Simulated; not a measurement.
# SnLaAu, a composed functional: a self-consistent calculation at fixed positions

Program: an electronic-structure code (development build), plane waves with its own PAW datasets. The cell is a known structure type with other elements put in, at an estimated volume. It was generated, and needn't be a real material.

## Input

Lengths are in Å, energies in eV and positions fractional. Keys for the starting density, mixing and convergence are left out.

```yaml
crystal:
  lattice:
    - [0.0, 3.438081, 3.438081]
    - [3.438081, 0.0, 3.438081]
    - [3.438081, 3.438081, 0.0]
  atoms:
    - { symbol: Sn, position: [0.0, 0.0, 0.0] }
    - { symbol: La, position: [0.5, 0.5, 0.5] }
    - { symbol: Au, position: [0.25, 0.25, 0.25] }
kpoints:
  mp_grid: { grid: [5, 5, 5], shift: [0.0, 0.0, 0.0] }
magnetization:
  spin_polarized: false
scf:
  occupations: { method: fermi_dirac, width: 0.0153 }
  lower_state_search: "off"
hamiltonian:
  pseudopotentials: { kind: paw }
  xc: { exchange: r2scan, correlation: pbe }
basis:
  ecutwfc: 500
```

## Result

- Free energy: -25466.6398 eV per cell, -8488.8799 eV per atom (its zero depends on the PAW datasets)
- Energy extrapolated to zero smearing: -25466.6398 eV per cell
- Valence electrons: 44
- k-points at the start of the run: 10
- Spin: not polarised

Electrons near each atom are the smooth valence density's integral over a sphere (radii in Å: Sn 1.40, La 1.40, Au 1.40). The spheres may overlap, only waves up to 11 Å⁻¹ are summed, and the values aren't ionic charges.

| Atom | Electrons |
|---|---|
| Sn 1 | 12.27 |
| La 2 | 8.24 |
| Au 3 | 18.00 |

Long-wave Fourier components of the smooth valence density, as the integral over the cell of the density times exp(-iG·r), in electrons:

| h k l | d, Å | Re | Im |
|---|---|---|---|
| 0 0 1 | 3.970 | 4.17 | -14.3 |
| 0 1 0 | 3.970 | 4.17 | -14.3 |
| 1 0 0 | 3.970 | 4.17 | -14.3 |
| 1 1 1 | 3.970 | 4.17 | 14.3 |
| 0 1 1 | 3.438 | 0.92 | 0.00 |
| 1 0 1 | 3.438 | 0.92 | 0.00 |
| 1 1 0 | 3.438 | 0.92 | 0.00 |
| 0 1 -1 | 2.431 | 18.5 | 0.00 |
| 1 0 -1 | 2.431 | 18.5 | 0.00 |
| 1 1 2 | 2.431 | 18.5 | 0.00 |
| 1 -1 0 | 2.431 | 18.5 | 0.00 |
| 1 2 1 | 2.431 | 18.5 | 0.00 |
| 2 1 1 | 2.431 | 18.5 | 0.00 |
| 0 1 2 | 2.073 | 3.84 | 7.37 |

This state isn't known to be the ground state.
